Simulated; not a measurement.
# FeF6Rb2K, r2SCAN: a self-consistent calculation at fixed positions

Program: an electronic-structure code (development build), plane waves with its own PAW datasets. The cell is a slab in vacuum. It was generated, and needn't be a real material.

## Input

Lengths are in Å, energies in eV and positions fractional. Keys for the starting density, mixing and convergence are left out.

```yaml
crystal:
  lattice:
    - [6.316931, 0.0, 0.0]
    - [3.057859, -5.39678, 0.0]
    - [0.0, 0.0, 12.787414]
  atoms:
    - { symbol: Fe, position: [0.21505, 0.214336, 0.246976] }
    - { symbol: F, position: [0.484393, 0.087487, 0.332915] }
    - { symbol: F, position: [0.068425, 0.513459, 0.334324] }
    - { symbol: F, position: [0.92306, 0.364855, 0.160783] }
    - { symbol: F, position: [0.345151, 0.940745, 0.16242] }
    - { symbol: F, position: [0.347698, 0.349536, 0.160083] }
    - { symbol: F, position: [0.06251, 0.075786, 0.332532] }
    - { symbol: Rb, position: [0.539336, 0.560388, 0.343221] }
    - { symbol: Rb, position: [0.881514, 0.881576, 0.148377] }
    - { symbol: K, position: [0.543393, 0.541818, 0.048175] }
kpoints:
  mp_grid: { grid: [4, 4, 1], shift: [0.0, 0.5, 0.0] }
magnetization:
  spin_polarized: false
scf:
  occupations: { method: fermi_dirac, width: 0.0751 }
  lower_state_search: "off"
hamiltonian:
  pseudopotentials: { kind: paw }
  xc: r2scan
basis:
  ecutwfc: 500
```

## Result

- Free energy: -17450.1535 eV per cell, -1745.0154 eV per atom (its zero depends on the PAW datasets)
- Energy extrapolated to zero smearing: -17450.0529 eV per cell
- Valence electrons: 85
- k-points at the start of the run: 8
- Spin: not polarised

Electrons near each atom are the smooth valence density's integral over a sphere (radii in Å: Fe 1.40, F 0.96, Rb 1.40, K 1.40). The spheres may overlap, only waves up to 11 Å⁻¹ are summed, and the values aren't ionic charges.

| Atom | Electrons |
|---|---|
| Fe 1 | 16.81 |
| F 2 | 6.72 |
| F 3 | 6.69 |
| F 4 | 6.73 |
| F 5 | 6.76 |
| F 6 | 6.76 |
| F 7 | 6.70 |
| Rb 8 | 7.43 |
| Rb 9 | 7.43 |
| K 10 | 7.84 |

Long-wave Fourier components of the smooth valence density, as its integral over the cell times exp(-iG·r), in electrons:

| h k l | d, Å | Re | Im |
|---|---|---|---|
| 0 0 1 | 12.787 | 9.09 | -68.1 |
| 0 0 2 | 6.394 | -32.3 | -5.85 |
| 1 0 0 | 5.496 | -1.39 | -19.4 |
| 1 1 0 | 5.407 | -13.3 | -12.4 |
| 0 1 0 | 5.397 | -2.17 | -18.7 |
| 1 0 1 | 5.049 | -23.3 | -0.85 |
| 1 0 -1 | 5.049 | 15.9 | 5.04 |
| 1 1 1 | 4.980 | -5.75 | 14.8 |
| 1 1 -1 | 4.980 | 13.5 | -18.1 |
| 0 1 1 | 4.972 | -22.8 | -1.02 |
| 0 1 -1 | 4.972 | 15.2 | 3.77 |
| 0 0 3 | 4.263 | 3.59 | 2.50 |
| 1 0 2 | 4.168 | -7.55 | 18.6 |
| 1 0 -2 | 4.168 | -9.88 | 18.1 |

This state isn't known to be the ground state.
